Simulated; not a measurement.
# Pt4As12, r2SCAN: a self-consistent calculation at fixed positions

Program: an electronic-structure code (development build), plane waves with its own PAW datasets. The cell is a known structure type with other elements put in, at an estimated volume, with no exact symmetry. It was generated, and needn't be a real material.

## Input

Lengths are in Å, energies in eV and positions fractional. Keys for the starting density, mixing and convergence are left out.

```yaml
crystal:
  lattice:
    - [-4.04166815, 4.24339706, 4.44176868]
    - [4.14072848, -3.85588809, 4.15332004]
    - [4.03583, 3.85005094, -4.05425971]
  atoms:
    - { symbol: Pt, position: [0.504208, 0.507229, 0.506606] }
    - { symbol: Pt, position: [0.98787, 0.004139, 0.500528] }
    - { symbol: Pt, position: [0.512125, 0.01402, 0.99014] }
    - { symbol: Pt, position: [0.992495, 0.484171, 0.99154] }
    - { symbol: As, position: [0.492922, 0.149712, 0.369136] }
    - { symbol: As, position: [0.815876, 0.142535, 0.655358] }
    - { symbol: As, position: [0.504756, 0.843313, 0.64682] }
    - { symbol: As, position: [0.199276, 0.853045, 0.364708] }
    - { symbol: As, position: [0.3519, 0.483376, 0.125705] }
    - { symbol: As, position: [0.653007, 0.789699, 0.130735] }
    - { symbol: As, position: [0.646772, 0.502251, 0.855393] }
    - { symbol: As, position: [0.355019, 0.21556, 0.859523] }
    - { symbol: As, position: [0.142285, 0.345831, 0.492439] }
    - { symbol: As, position: [0.154083, 0.649912, 0.800466] }
    - { symbol: As, position: [0.861, 0.667793, 0.504053] }
    - { symbol: As, position: [0.854997, 0.328178, 0.199811] }
kpoints:
  mp_grid: { grid: [3, 3, 3], shift: [0.5, 0.5, 0.5] }
magnetization:
  spin_polarized: false
scf:
  occupations: { method: fermi_dirac, width: 0.0323 }
  lower_state_search: "off"
hamiltonian:
  pseudopotentials: { kind: paw }
  xc: r2scan
basis:
  ecutwfc: 500
```

## Result

- Free energy: -108521.3825 eV per cell, -6782.5864 eV per atom (its zero depends on the PAW datasets)
- Energy extrapolated to zero smearing: -108521.3680 eV per cell
- Valence electrons: 252
- k-points at the start of the run: 14
- Spin: not polarised

Electrons near each atom are the smooth valence density's integral over a sphere (radii in Å: Pt 1.40, As 1.40). The spheres may overlap, only waves up to 11 Å⁻¹ are summed, and the values aren't ionic charges.

| Atom | Electrons |
|---|---|
| Pt 1 | 17.68 |
| Pt 2 | 17.80 |
| Pt 3 | 17.64 |
| Pt 4 | 17.50 |
| As 5 | 14.32 |
| As 6 | 14.71 |
| As 7 | 14.68 |
| As 8 | 14.34 |
| As 9 | 14.56 |
| As 10 | 14.52 |
| As 11 | 14.66 |
| As 12 | 14.71 |
| As 13 | 14.50 |
| As 14 | 14.32 |
| As 15 | 14.39 |
| As 16 | 14.51 |

Long-wave Fourier components of the smooth valence density, as its integral over the cell times exp(-iG·r), in electrons:

| h k l | d, Å | Re | Im |
|---|---|---|---|
| 1 0 0 | 6.165 | -16.4 | 2.63 |
| 0 1 0 | 5.985 | -17.1 | -3.74 |
| 1 0 -1 | 5.845 | -20.7 | 4.20 |
| 1 -1 0 | 5.751 | -11.6 | 5.53 |
| 0 0 1 | 5.734 | -16.4 | 5.59 |
| 0 1 -1 | 5.618 | -19.3 | -2.93 |
| 1 1 -1 | 4.282 | -34.8 | 0.89 |
| 1 -1 -1 | 4.087 | -31.3 | 1.89 |
| 1 -1 1 | 4.034 | -34.4 | 0.69 |
| 1 1 0 | 3.576 | -13.9 | 1.79 |
| 2 0 -1 | 3.519 | -19.1 | -4.41 |
| 1 0 1 | 3.446 | -18.2 | -0.60 |
| 0 1 1 | 3.430 | -22.3 | -5.59 |
| 2 -1 0 | 3.426 | -20.9 | 6.51 |

This state isn't known to be the ground state.
